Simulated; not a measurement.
# Sn8, r2SCAN: a self-consistent calculation at fixed positions

Program: an electronic-structure code (development build), plane waves with its own PAW datasets. The cell is strained, with displaced atoms. It was generated, and needn't be a real material.

## Input

Lengths are in Å, energies in eV and positions fractional. Keys for the starting density, mixing and convergence are left out.

```yaml
crystal:
  lattice:
    - [2.818156, 2.773457, 4.761709]
    - [5.926254, -5.760363, 3.127735]
    - [2.780606, 2.716436, -1.529452]
  atoms:
    - { symbol: Sn, position: [0.999696, 0.99704, 0.992333] }
    - { symbol: Sn, position: [0.022298, 0.481149, 0.024714] }
    - { symbol: Sn, position: [0.489519, 0.003901, 0.492051] }
    - { symbol: Sn, position: [0.484751, 0.492555, 0.487886] }
    - { symbol: Sn, position: [0.384644, 0.257547, 0.106763] }
    - { symbol: Sn, position: [0.376063, 0.745802, 0.117066] }
    - { symbol: Sn, position: [0.877202, 0.255018, 0.605] }
    - { symbol: Sn, position: [0.873312, 0.762326, 0.612742] }
kpoints:
  mp_grid: { grid: [3, 2, 5], shift: [0.5, 0.5, 0.0] }
magnetization:
  spin_polarized: false
scf:
  occupations: { method: gaussian, width: 0.1109 }
  lower_state_search: "off"
hamiltonian:
  pseudopotentials: { kind: paw }
  xc: r2scan
basis:
  ecutwfc: 500
```

## Result

- Free energy: -48307.4186 eV per cell, -6038.4273 eV per atom (its zero depends on the PAW datasets)
- Energy extrapolated to zero smearing: -48307.4084 eV per cell
- Valence electrons: 112
- k-points at the start of the run: 15
- Spin: not polarised

Electrons near each atom are the smooth valence density's integral over a sphere (radii in Å: Sn 1.40). The spheres may overlap, only waves up to 11 Å⁻¹ are summed, and the values aren't ionic charges.

| Atom | Electrons |
|---|---|
| Sn 1 | 12.27 |
| Sn 2 | 12.29 |
| Sn 3 | 12.26 |
| Sn 4 | 12.30 |
| Sn 5 | 12.37 |
| Sn 6 | 12.25 |
| Sn 7 | 12.26 |
| Sn 8 | 12.24 |

Long-wave Fourier components of the smooth valence density, as its integral over the cell times exp(-iG·r), in electrons:

| h k l | d, Å | Re | Im |
|---|---|---|---|
| 0 1 0 | 8.269 | -0.27 | -2.22 |
| 1 1 0 | 5.545 | 1.17 | 2.82 |
| 1 0 0 | 5.533 | -0.55 | -2.93 |
| 0 2 0 | 4.135 | -0.14 | 5.86 |
| 1 2 0 | 4.028 | -0.66 | 0.11 |
| 1 -1 0 | 4.014 | 0.98 | 2.63 |
| 1 0 1 | 3.902 | -0.52 | -2.44 |
| 0 0 1 | 3.874 | -0.32 | -2.55 |
| 0 1 -1 | 3.841 | -0.64 | -3.33 |
| 1 1 1 | 3.558 | 0.23 | 1.10 |
| 1 -1 1 | 3.501 | 1.31 | 4.12 |
| 0 1 1 | 3.249 | -0.74 | 2.33 |
| 0 2 -1 | 3.191 | 0.53 | 2.44 |
| 2 1 0 | 2.939 | 0.19 | -1.05 |

This state isn't known to be the ground state.
